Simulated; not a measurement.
# Li2Co2O4, a composed functional: a self-consistent calculation at fixed positions

Program: an electronic-structure code (development build), plane waves with its own PAW datasets. The cell is strained, with displaced atoms. It was generated, and needn't be a real material.

## Input

Lengths are in Å, energies in eV and positions fractional. Keys for the starting density, mixing and convergence are left out.

```yaml
crystal:
  lattice:
    - [4.347693, 2.567746, 0.064114]
    - [-1.376363, 2.441534, 0.05179]
    - [1.459482, 0.961319, 4.792092]
  atoms:
    - { symbol: Li, position: [0.985539, 0.487357, 0.487167] }
    - { symbol: Li, position: [0.502413, 0.003309, 0.502527] }
    - { symbol: Co, position: [0.002902, 6.0e-06, 0.994327] }
    - { symbol: Co, position: [0.50456, 0.498663, 0.00307] }
    - { symbol: O, position: [0.246053, 0.476791, 0.781527] }
    - { symbol: O, position: [0.741857, 0.993548, 0.771512] }
    - { symbol: O, position: [0.245938, 0.986863, 0.236029] }
    - { symbol: O, position: [0.758986, 0.494584, 0.208864] }
kpoints:
  mp_grid: { grid: [2, 4, 2], shift: [0, 0, 0] }
magnetization:
  spin_polarized: false
scf:
  occupations: { method: fermi_dirac }
hamiltonian:
  pseudopotentials: { kind: paw }
  xc:
    exchange: hjs_pbesol
    correlation: pbesol
    exx: { coeff: 0.263, omega: 0.28 }
basis:
  ecutwfc: 420
```

## Result

The hybrid ran on the mesh above. Its free energy and density were then corrected to a 4×6×4 mesh, by adding the change that a PBEsol run showed between the two meshes.

- Free energy: -12863.1097 eV per cell, -1607.8887 eV per atom (its zero depends on the PAW datasets)
- Valence electrons: 64
- k-points at the start of the run: 12
- Spin: not polarised

Electrons near each atom are the smooth valence density's integral over a sphere (radii in Å: Li 1.40, Co 1.39, O 0.95). The spheres may overlap, only waves up to 11 Å⁻¹ are summed, and the values aren't ionic charges.

| Atom | Electrons |
|---|---|
| Li 1 | 3.42 |
| Li 2 | 3.29 |
| Co 3 | 17.55 |
| Co 4 | 17.43 |
| O 5 | 5.73 |
| O 6 | 5.72 |
| O 7 | 5.70 |
| O 8 | 5.75 |

Long-wave Fourier components of the smooth valence density, as its integral over the cell times exp(-iG·r), in electrons:

| h k l | d, Å | Re | Im |
|---|---|---|---|
| 0 0 1 | 4.767 | 28.4 | 0.13 |
| 1 0 0 | 4.722 | 0.30 | 0.36 |
| 1 0 1 | 4.173 | -0.09 | 0.47 |
| 1 0 -1 | 2.884 | 0.20 | 0.39 |
| 0 1 0 | 2.801 | 0.02 | -0.53 |
| 1 0 2 | 2.516 | 1.50 | 2.01 |
| 2 0 1 | 2.496 | 17.3 | -1.26 |
| 0 1 1 | 2.454 | -0.32 | 0.75 |
| 1 1 0 | 2.416 | 18.1 | -0.68 |
| 1 -1 0 | 2.402 | 18.4 | -0.65 |
| 0 0 2 | 2.384 | 11.1 | 0.51 |
| 0 1 -1 | 2.378 | -1.42 | -0.76 |
| 1 1 1 | 2.367 | 10.3 | -1.26 |
| 2 0 0 | 2.361 | 10.2 | -1.11 |

This state isn't known to be the ground state.
